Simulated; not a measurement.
# O6Cs2Cu2, LDA +U: a self-consistent calculation at fixed positions

Program: an electronic-structure code (development build), plane waves with its own PAW datasets. The cell is a known structure type with other elements put in, at an estimated volume. It was generated, and needn't be a real material.

## Input

Lengths are in Å, energies in eV and positions fractional. Keys for the starting density, mixing and convergence are left out.

```yaml
crystal:
  lattice:
    - [5.87012923, 0.0, 0.0]
    - [-2.93506461, 5.08368571, 0.0]
    - [0.0, 0.0, 4.95929096]
  atoms:
    - { symbol: O, position: [0.1495, 0.299, 0.25] }
    - { symbol: O, position: [0.8505, 0.1495, 0.75] }
    - { symbol: O, position: [0.701, 0.8505, 0.25] }
    - { symbol: O, position: [0.8505, 0.701, 0.75] }
    - { symbol: O, position: [0.1495, 0.8505, 0.25] }
    - { symbol: O, position: [0.299, 0.1495, 0.75] }
    - { symbol: Cs, position: [0.3333, 0.6667, 0.75] }
    - { symbol: Cs, position: [0.6666, 0.3333, 0.25] }
    - { symbol: Cu, position: [0.0, 0.0, 0.0], spin: 1.0 }
    - { symbol: Cu, position: [0.0, 0.0, 0.5], spin: 1.0 }
kpoints:
  mp_grid: { grid: [4, 4, 4], shift: [0.0, 0.0, 0.5] }
magnetization:
  spin_polarized: true
scf:
  occupations: { method: fermi_dirac }
hamiltonian:
  pseudopotentials: { kind: paw }
  xc: lda
  hubbard:
    projectors: all-electron-atomic
    sites:
      - { species: Cu, l: d, u_eff: 3.03 }
      - { species: O, l: p, u_eff: 6.18 }
basis:
  ecutwfc: 420
```

## Result

- Free energy: -27428.8025 eV per cell, -2742.8802 eV per atom (its zero depends on the PAW datasets)
- Energy extrapolated to zero smearing: -27428.8019 eV per cell
- Valence electrons: 92
- k-points at the start of the run: 14
- Spin: collinear
- Total spin moment of the cell: about 8.0 μB

Electrons near each atom are the smooth valence density's integral over a sphere (radii in Å: O 0.95, Cs 1.40, Cu 1.40). The spheres may overlap, only waves up to 11 Å⁻¹ are summed, and the values aren't ionic charges. The spin moments are the program's own, from other spheres that don't overlap.

| Atom | Electrons | Spin moment, μB |
|---|---|---|
| O 1 | 5.40 | 1.01 |
| O 2 | 5.44 | 0.92 |
| O 3 | 5.44 | 0.92 |
| O 4 | 5.40 | 1.01 |
| O 5 | 5.52 | 0.70 |
| O 6 | 5.52 | 0.70 |
| Cs 7 | 6.68 | 0.06 |
| Cs 8 | 6.68 | 0.06 |
| Cu 9 | 19.61 | 0.89 |
| Cu 10 | 19.61 | 0.89 |

Long-wave Fourier components of the smooth valence density, as its integral over the cell times exp(-iG·r), in electrons:

| h k l | d, Å | Re | Im |
|---|---|---|---|
| 0 1 0 | 5.084 | 37.5 | 0.00 |
| 1 0 0 | 5.084 | 37.3 | -0.23 |
| 1 -1 0 | 5.084 | 37.3 | -0.23 |
| 0 1 1 | 3.550 | -0.18 | 0.00 |
| 0 1 -1 | 3.550 | 0.18 | 0.00 |
| 1 0 1 | 3.550 | 0.59 | -0.13 |
| 1 0 -1 | 3.550 | -0.59 | 0.13 |
| 1 -1 1 | 3.550 | -0.59 | 0.13 |
| 1 -1 -1 | 3.550 | 0.59 | -0.13 |
| 1 1 0 | 2.935 | 26.6 | -0.07 |
| 1 -2 0 | 2.935 | 26.6 | -0.07 |
| 2 -1 0 | 2.935 | 26.5 | -0.10 |
| 0 2 0 | 2.542 | 13.7 | 0.00 |
| 2 0 0 | 2.542 | 13.4 | 0.19 |

This state isn't known to be the ground state.
